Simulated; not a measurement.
# F6Cs2NbK, PBE: a self-consistent calculation at fixed positions

Program: an electronic-structure code (development build), plane waves with its own PAW datasets. The cell is a known structure type with other elements put in, at an estimated volume. It was generated, and needn't be a real material.

## Input

Lengths are in Å, energies in eV and positions fractional. Keys for the starting density, mixing and convergence are left out.

```yaml
crystal:
  lattice:
    - [0.0, 6.238758, 0.0]
    - [6.238758, 0.0, 0.0]
    - [3.119379, 3.119379, -4.573154]
  atoms:
    - { symbol: F, position: [0.218, 0.218, 0.564] }
    - { symbol: F, position: [0.782, 0.782, 0.436] }
    - { symbol: F, position: [0.21, 0.21, 0.0] }
    - { symbol: F, position: [0.21, 0.79, 0.0] }
    - { symbol: F, position: [0.79, 0.79, 0.0] }
    - { symbol: F, position: [0.79, 0.21, 0.0] }
    - { symbol: Cs, position: [0.25, 0.75, 0.5] }
    - { symbol: Cs, position: [0.75, 0.25, 0.5] }
    - { symbol: Nb, position: [0.0, 0.0, 0.0] }
    - { symbol: K, position: [0.5, 0.5, 0.0] }
kpoints:
  mp_grid: { grid: [4, 4, 4], shift: [0.0, 0.0, 0.5] }
magnetization:
  spin_polarized: false
scf:
  occupations: { method: fermi_dirac, width: 0.0145 }
  lower_state_search: "off"
hamiltonian:
  pseudopotentials: { kind: paw }
  xc: pbe
total_charge: 1
basis:
  ecutwfc: 420
```

## Result

- Free energy: -22300.3239 eV per cell, -2230.0324 eV per atom (its zero depends on the PAW datasets)
- Energy extrapolated to zero smearing: -22300.3195 eV per cell
- Valence electrons: 81
- k-points at the start of the run: 11
- Spin: not polarised

Electrons near each atom are the smooth valence density's integral over a sphere (radii in Å: F 0.96, Cs 1.40, Nb 1.40, K 1.40). The spheres may overlap, only waves up to 11 Å⁻¹ are summed, and the values aren't ionic charges.

| Atom | Electrons |
|---|---|
| F 1 | 6.73 |
| F 2 | 6.73 |
| F 3 | 6.79 |
| F 4 | 6.79 |
| F 5 | 6.79 |
| F 6 | 6.79 |
| Cs 7 | 6.68 |
| Cs 8 | 6.68 |
| Nb 9 | 12.75 |
| K 10 | 7.88 |

Long-wave Fourier components of the smooth valence density, as its integral over the cell times exp(-iG·r), in electrons:

| h k l | d, Å | Re | Im |
|---|---|---|---|
| 0 1 0 | 5.154 | 11.9 | 0.00 |
| 0 1 1 | 5.154 | 11.9 | 0.00 |
| 1 0 0 | 5.154 | 11.9 | 0.00 |
| 1 0 1 | 5.154 | 11.9 | 0.00 |
| 0 0 1 | 4.573 | 18.8 | 0.00 |
| 1 1 1 | 4.412 | 19.5 | 0.00 |
| 1 -1 0 | 4.412 | 19.5 | 0.00 |
| 1 1 0 | 3.175 | 10.0 | 0.00 |
| 1 1 2 | 3.175 | 10.0 | 0.00 |
| 1 -1 1 | 3.175 | 10.0 | 0.00 |
| 1 -1 -1 | 3.175 | 10.0 | 0.00 |
| 0 2 1 | 3.119 | 10.3 | 0.00 |
| 2 0 1 | 3.119 | 10.3 | 0.00 |
| 0 1 2 | 2.739 | 0.65 | 0.00 |

This state isn't known to be the ground state.
